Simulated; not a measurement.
# F6Co2O6, r2SCAN: a self-consistent calculation at fixed positions

Program: an electronic-structure code (development build), plane waves with its own PAW datasets. The cell is a known structure type with other elements put in, at an estimated volume. It was generated, and needn't be a real material.

## Input

Lengths are in Å, energies in eV and positions fractional. Keys for the starting density, mixing and convergence are left out.

```yaml
crystal:
  lattice:
    - [5.02968327, 0.0, 0.0]
    - [0.42934563, 5.1484591, 0.0]
    - [0.07008805, 2.39699618, 5.0271404]
  atoms:
    - { symbol: F, position: [0.4366, 0.2585, 0.7445] }
    - { symbol: F, position: [0.5634, 0.7415, 0.2555] }
    - { symbol: Co, position: [0.359, 0.1907, 0.3115] }
    - { symbol: Co, position: [0.641, 0.8093, 0.6885] }
    - { symbol: F, position: [0.8556, 0.2345, 0.0237] }
    - { symbol: F, position: [0.1444, 0.7655, 0.9763] }
    - { symbol: O, position: [0.3075, 0.923, 0.6242] }
    - { symbol: O, position: [0.6925, 0.077, 0.3758] }
    - { symbol: O, position: [0.2556, 0.47, 0.3429] }
    - { symbol: O, position: [0.7444, 0.53, 0.6571] }
    - { symbol: O, position: [0.246, 0.1008, 0.0995] }
    - { symbol: O, position: [0.754, 0.8992, 0.9005] }
    - { symbol: F, position: [0.0629, 0.7683, 0.4444] }
    - { symbol: F, position: [0.9371, 0.2317, 0.5556] }
kpoints:
  mp_grid: { grid: [4, 4, 4], shift: [0.0, 0.5, 0.5] }
magnetization:
  spin_polarized: false
scf:
  occupations: { method: fermi_dirac }
  lower_state_search: "off"
hamiltonian:
  pseudopotentials: { kind: paw }
  xc: r2scan
basis:
  ecutwfc: 500
```

## Result

- Free energy: -18494.4604 eV per cell, -1321.0329 eV per atom (its zero depends on the PAW datasets)
- Energy extrapolated to zero smearing: -18494.2814 eV per cell
- Valence electrons: 112
- k-points at the start of the run: 32
- Spin: not polarised

Electrons near each atom are the smooth valence density's integral over a sphere (radii in Å: F 0.96, Co 1.39, O 0.95). The spheres may overlap, only waves up to 11 Å⁻¹ are summed, and the values aren't ionic charges.

| Atom | Electrons |
|---|---|
| F 1 | 6.53 |
| F 2 | 6.53 |
| Co 3 | 19.90 |
| Co 4 | 19.90 |
| F 5 | 6.49 |
| F 6 | 6.49 |
| O 7 | 5.62 |
| O 8 | 5.62 |
| O 9 | 5.50 |
| O 10 | 5.50 |
| O 11 | 5.51 |
| O 12 | 5.51 |
| F 13 | 6.53 |
| F 14 | 6.53 |

Long-wave Fourier components of the smooth valence density, as its integral over the cell times exp(-iG·r), in electrons:

| h k l | d, Å | Re | Im |
|---|---|---|---|
| 0 0 1 | 5.027 | -15.8 | 0.00 |
| 1 0 0 | 5.011 | -14.6 | 0.00 |
| 0 1 0 | 4.647 | 19.9 | 0.00 |
| 0 1 1 | 4.516 | -16.6 | 0.00 |
| 1 0 -1 | 3.595 | 28.3 | 0.00 |
| 1 1 0 | 3.564 | -19.5 | 0.00 |
| 1 0 1 | 3.504 | -15.1 | 0.00 |
| 1 1 1 | 3.461 | 18.3 | 0.00 |
| 1 -1 0 | 3.270 | 6.90 | 0.00 |
| 1 -1 -1 | 3.258 | 3.94 | 0.00 |
| 0 1 -1 | 2.855 | 16.2 | 0.00 |
| 0 1 2 | 2.764 | 7.28 | 0.00 |
| 0 2 1 | 2.573 | -20.1 | 0.00 |
| 1 1 -1 | 2.556 | 1.07 | 0.00 |

This state isn't known to be the ground state.
